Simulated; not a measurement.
# Zn2F12Ti2, PBE +U: a self-consistent calculation at fixed positions

Program: an electronic-structure code (development build), plane waves with its own PAW datasets. The cell is a known structure type with other elements put in, at an estimated volume. It was generated, and needn't be a real material.

## Input

Lengths are in Å, energies in eV and positions fractional. Keys for the starting density, mixing and convergence are left out.

```yaml
crystal:
  lattice:
    - [2.52237007, 4.36887365, 0.0]
    - [-5.04473813, 5.8251652, 4.44928321]
    - [2.52237007, 1.45629155, 4.44928321]
  atoms:
    - { symbol: Zn, position: [0.25, 0.25, 0.25] }
    - { symbol: Zn, position: [0.75, 0.75, 0.75] }
    - { symbol: F, position: [0.0765, 0.9045, 0.3445] }
    - { symbol: F, position: [0.5765, 0.4045, 0.8445] }
    - { symbol: F, position: [0.4805, 0.7105, 0.5385] }
    - { symbol: F, position: [0.9805, 0.2105, 0.0385] }
    - { symbol: F, position: [0.0695, 0.5095, 0.7395] }
    - { symbol: F, position: [0.5695, 0.0095, 0.2395] }
    - { symbol: F, position: [0.4235, 0.5955, 0.1555] }
    - { symbol: F, position: [0.9235, 0.0955, 0.6555] }
    - { symbol: F, position: [0.0195, 0.7895, 0.9615] }
    - { symbol: F, position: [0.5195, 0.2895, 0.4615] }
    - { symbol: F, position: [0.4305, 0.9905, 0.7605] }
    - { symbol: F, position: [0.9305, 0.4905, 0.2605] }
    - { symbol: Ti, position: [0.0, 0.0, 0.0] }
    - { symbol: Ti, position: [0.5, 0.5, 0.5] }
kpoints:
  mp_grid: { grid: [4, 2, 4], shift: [0.5, 0.5, 0.0] }
magnetization:
  spin_polarized: false
scf:
  occupations: { method: cold, width: 0.0248 }
hamiltonian:
  pseudopotentials: { kind: paw }
  xc: pbe
  hubbard:
    projectors: all-electron-ortho-atomic
    sites: [{ species: Ti, l: d, u: 4.94, j: 0.8 }]
basis:
  ecutwfc: 420
```

## Result

- Free energy: -21342.4670 eV per cell, -1333.9042 eV per atom (its zero depends on the PAW datasets)
- Energy extrapolated to zero smearing: -21342.4670 eV per cell
- Valence electrons: 132
- k-points at the start of the run: 16
- Spin: not polarised

Electrons near each atom are the smooth valence density's integral over a sphere (radii in Å: Zn 1.40, F 0.96, Ti 1.40). The spheres may overlap, only waves up to 11 Å⁻¹ are summed, and the values aren't ionic charges.

| Atom | Electrons |
|---|---|
| Zn 1 | 10.62 |
| Zn 2 | 10.62 |
| F 3 | 6.69 |
| F 4 | 6.69 |
| F 5 | 6.69 |
| F 6 | 6.69 |
| F 7 | 6.69 |
| F 8 | 6.69 |
| F 9 | 6.69 |
| F 10 | 6.69 |
| F 11 | 6.69 |
| F 12 | 6.69 |
| F 13 | 6.69 |
| F 14 | 6.69 |
| Ti 15 | 11.79 |
| Ti 16 | 11.79 |

Eigenvalues of the Hubbard occupation matrices (for one spin):

- Ti 15 3d: 0.14 0.14 0.15 0.26 0.26
- Ti 16 3d: 0.14 0.14 0.15 0.26 0.26

Long-wave Fourier components of the smooth valence density, as its integral over the cell times exp(-iG·r), in electrons:

| h k l | d, Å | Re | Im |
|---|---|---|---|
| 0 1 1 | 4.449 | -1.21 | 0.00 |
| 1 1 0 | 4.152 | 10.0 | 0.00 |
| 1 0 1 | 4.152 | 10.0 | 0.00 |
| 0 2 0 | 4.152 | 10.0 | 0.00 |
| 1 2 1 | 3.655 | 26.0 | 0.00 |
| 1 -1 0 | 3.655 | 26.0 | 0.00 |
| 0 1 -1 | 3.655 | 26.0 | 0.00 |
| 1 1 2 | 2.652 | 35.1 | 0.00 |
| 1 0 -1 | 2.652 | 35.1 | 0.00 |
| 0 3 1 | 2.652 | 35.1 | 0.00 |
| 2 1 1 | 2.522 | 1.20 | 0.00 |
| 1 3 0 | 2.522 | 1.20 | 0.00 |
| 1 -2 1 | 2.522 | 1.20 | 0.00 |
| 1 3 2 | 2.278 | -12.1 | 0.00 |

This state isn't known to be the ground state.
